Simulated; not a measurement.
# FeSi2Au2, HSE06: a self-consistent calculation at fixed positions

Program: an electronic-structure code (development build), plane waves with its own PAW datasets. The cell is a crystal's, with a point defect. It was generated, and needn't be a real material.

## Input

Lengths are in Å, energies in eV and positions fractional. Keys for the starting density, mixing and convergence are left out.

```yaml
crystal:
  lattice:
    - [-0.043002, 3.875804, -0.074173]
    - [3.889016, -0.043002, -0.071246]
    - [2.008347, 2.005247, -4.776089]
  atoms:
    - { symbol: Fe, position: [0.005092, 0.009196, 0.990858], spin: 4.0 }
    - { symbol: Si, position: [0.382401, 0.37118, 0.23357] }
    - { symbol: Si, position: [0.623807, 0.60251, 0.776353] }
    - { symbol: Au, position: [0.719164, 0.246983, 0.524384] }
    - { symbol: Au, position: [0.257007, 0.74149, 0.505127] }
kpoints:
  mp_grid: { grid: [5, 5, 4], shift: [0, 0, 0] }
magnetization:
  spin_polarized: true
scf:
  occupations: { method: fermi_dirac, width: 0.0463 }
hamiltonian:
  pseudopotentials: { kind: paw }
  xc: hse06
basis:
  ecutwfc: 420
```

## Result

- Free energy: -32052.6250 eV per cell, -6410.5250 eV per atom (its zero depends on the PAW datasets)
- Energy extrapolated to zero smearing: -32052.6204 eV per cell
- Valence electrons: 62
- k-points at the start of the run: 51
- Spin: collinear
- Total spin moment of the cell: about 3.3 μB

Electrons near each atom are the smooth valence density's integral over a sphere (radii in Å: Fe 1.40, Si 1.40, Au 1.40). The spheres may overlap, only waves up to 11 Å⁻¹ are summed, and the values aren't ionic charges. The spin moments are the program's own, from other spheres that don't overlap.

| Atom | Electrons | Spin moment, μB |
|---|---|---|
| Fe 1 | 15.07 | 3.38 |
| Si 2 | 4.32 | 0.00 |
| Si 3 | 4.55 | 0.00 |
| Au 4 | 18.61 | 0.01 |
| Au 5 | 18.62 | 0.01 |

Long-wave Fourier components of the smooth valence density, as its integral over the cell times exp(-iG·r), in electrons:

| h k l | d, Å | Re | Im |
|---|---|---|---|
| 0 0 1 | 4.698 | -16.2 | 3.62 |
| 0 1 1 | 3.639 | 12.0 | -0.26 |
| 1 0 1 | 3.631 | 11.4 | 0.43 |
| 0 1 0 | 3.545 | 9.43 | -0.94 |
| 1 0 0 | 3.533 | 6.81 | -0.59 |
| 1 -1 0 | 2.776 | -9.00 | -0.76 |
| 1 1 1 | 2.712 | -8.93 | -0.69 |
| 0 1 2 | 2.484 | 7.90 | 0.99 |
| 1 0 2 | 2.483 | 10.5 | 0.79 |
| 1 1 2 | 2.405 | 28.5 | -1.12 |
| 0 1 -1 | 2.396 | 9.29 | -1.19 |
| 1 -1 1 | 2.391 | 28.2 | -0.16 |
| 1 0 -1 | 2.391 | 13.3 | -0.33 |
| 1 -1 -1 | 2.389 | 27.7 | 2.06 |

This state isn't known to be the ground state.
